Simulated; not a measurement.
# Al2Th, PBE: a self-consistent calculation at fixed positions

Program: an electronic-structure code (development build), plane waves with its own PAW datasets. The cell matches entry 2310353 of the Crystallography Open Database, at 1.002 times its volume per atom.

## Input

Lengths are in Å, energies in eV and positions fractional. Keys for the starting density, mixing and convergence are left out.

```yaml
crystal:
  lattice:
    - [4.391524, 0.0, 0.0]
    - [-2.195762, 3.803172, 0.0]
    - [0.0, 0.0, 4.165343]
  atoms:
    - { symbol: Al, position: [0.3333, 0.6667, 0.5] }
    - { symbol: Al, position: [0.6666, 0.3333, 0.5] }
    - { symbol: Th, position: [0.0, 0.0, 0.0] }
kpoints:
  mp_grid: { grid: [5, 5, 4], shift: [0.0, 0.0, 0.5] }
magnetization:
  spin_polarized: false
scf:
  occupations: { method: fermi_dirac }
  lower_state_search: "off"
hamiltonian:
  pseudopotentials: { kind: paw }
  xc: pbe
basis:
  ecutwfc: 420
```

## Result

- Free energy: -14310.0374 eV per cell, -4770.0125 eV per atom (its zero depends on the PAW datasets)
- Energy extrapolated to zero smearing: -14310.0181 eV per cell
- Valence electrons: 18
- k-points at the start of the run: 18
- Spin: not polarised

Electrons near each atom are the smooth valence density's integral over a sphere (radii in Å: Al 1.40, Th 1.40). The spheres may overlap, only waves up to 11 Å⁻¹ are summed, and the values aren't ionic charges.

| Atom | Electrons |
|---|---|
| Al 1 | 2.27 |
| Al 2 | 2.27 |
| Th 3 | 8.48 |

Long-wave Fourier components of the smooth valence density, as its integral over the cell times exp(-iG·r), in electrons:

| h k l | d, Å | Re | Im |
|---|---|---|---|
| 0 0 1 | 4.165 | 3.74 | 0.00 |
| 0 1 0 | 3.803 | 4.51 | 0.00 |
| 1 0 0 | 3.803 | 4.51 | 0.00 |
| 1 -1 0 | 3.803 | 4.51 | 0.00 |
| 0 1 1 | 2.809 | 3.55 | 0.00 |
| 0 1 -1 | 2.809 | 3.55 | 0.00 |
| 1 0 1 | 2.809 | 3.55 | 0.00 |
| 1 0 -1 | 2.809 | 3.55 | 0.00 |
| 1 -1 1 | 2.809 | 3.55 | 0.00 |
| 1 -1 -1 | 2.809 | 3.55 | 0.00 |
| 1 1 0 | 2.196 | 1.44 | 0.00 |
| 1 -2 0 | 2.196 | 1.44 | 0.00 |
| 2 -1 0 | 2.196 | 1.44 | 0.00 |
| 0 0 2 | 2.083 | 1.10 | 0.00 |

This state isn't known to be the ground state.
